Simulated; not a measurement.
# Sb2Y2, r2SCAN: a self-consistent calculation at fixed positions

Program: an electronic-structure code (development build), plane waves with its own PAW datasets. The cell is strained, with displaced atoms. It was generated, and needn't be a real material.

## Input

Lengths are in Å, energies in eV and positions fractional. Keys for the starting density, mixing and convergence are left out.

```yaml
crystal:
  lattice:
    - [-3.002488, 6.011773, 3.009181]
    - [3.002287, -4.6e-05, 3.009072]
    - [3.00644, 3.009962, -0.004199]
  atoms:
    - { symbol: Sb, position: [0.98868, 0.96106, 0.044534] }
    - { symbol: Sb, position: [0.498026, 0.493825, 0.999551] }
    - { symbol: "Y", position: [0.241413, 0.774143, 0.485564] }
    - { symbol: "Y", position: [0.785224, 0.275658, 0.458346] }
kpoints:
  mp_grid: { grid: [3, 5, 5], shift: [0.0, 0.0, 0.0] }
magnetization:
  spin_polarized: false
scf:
  occupations: { method: fermi_dirac, width: 0.0207 }
  lower_state_search: "off"
hamiltonian:
  pseudopotentials: { kind: paw }
  xc: r2scan
basis:
  ecutwfc: 500
```

## Result

- Free energy: -20722.3472 eV per cell, -5180.5868 eV per atom (its zero depends on the PAW datasets)
- Energy extrapolated to zero smearing: -20722.3468 eV per cell
- Valence electrons: 52
- k-points at the start of the run: 38
- Spin: not polarised

Electrons near each atom are the smooth valence density's integral over a sphere (radii in Å: Sb 1.40, Y 1.40). The spheres may overlap, only waves up to 11 Å⁻¹ are summed, and the values aren't ionic charges.

| Atom | Electrons |
|---|---|
| Sb 1 | 13.56 |
| Sb 2 | 13.34 |
| Y 3 | 8.88 |
| Y 4 | 8.96 |

Long-wave Fourier components of the smooth valence density, as its integral over the cell times exp(-iG·r), in electrons:

| h k l | d, Å | Re | Im |
|---|---|---|---|
| 1 0 0 | 6.943 | 2.45 | 0.58 |
| 1 0 1 | 3.631 | -0.86 | -2.39 |
| 0 1 0 | 3.630 | -0.34 | 2.12 |
| 0 1 1 | 3.624 | -1.00 | -0.81 |
| 0 0 1 | 3.478 | 7.77 | -4.91 |
| 2 0 0 | 3.472 | 8.44 | 3.65 |
| 1 -1 0 | 3.472 | 7.90 | -2.89 |
| 1 1 1 | 3.471 | 7.94 | 1.69 |
| 1 1 0 | 3.011 | 27.5 | 0.83 |
| 2 0 1 | 3.008 | 28.1 | -0.91 |
| 1 -1 -1 | 3.004 | 28.0 | -0.35 |
| 1 0 -1 | 2.763 | -2.51 | 3.33 |
| 2 1 1 | 2.760 | -1.82 | 0.59 |
| 2 -1 0 | 2.757 | -2.56 | -0.72 |

This state isn't known to be the ground state.
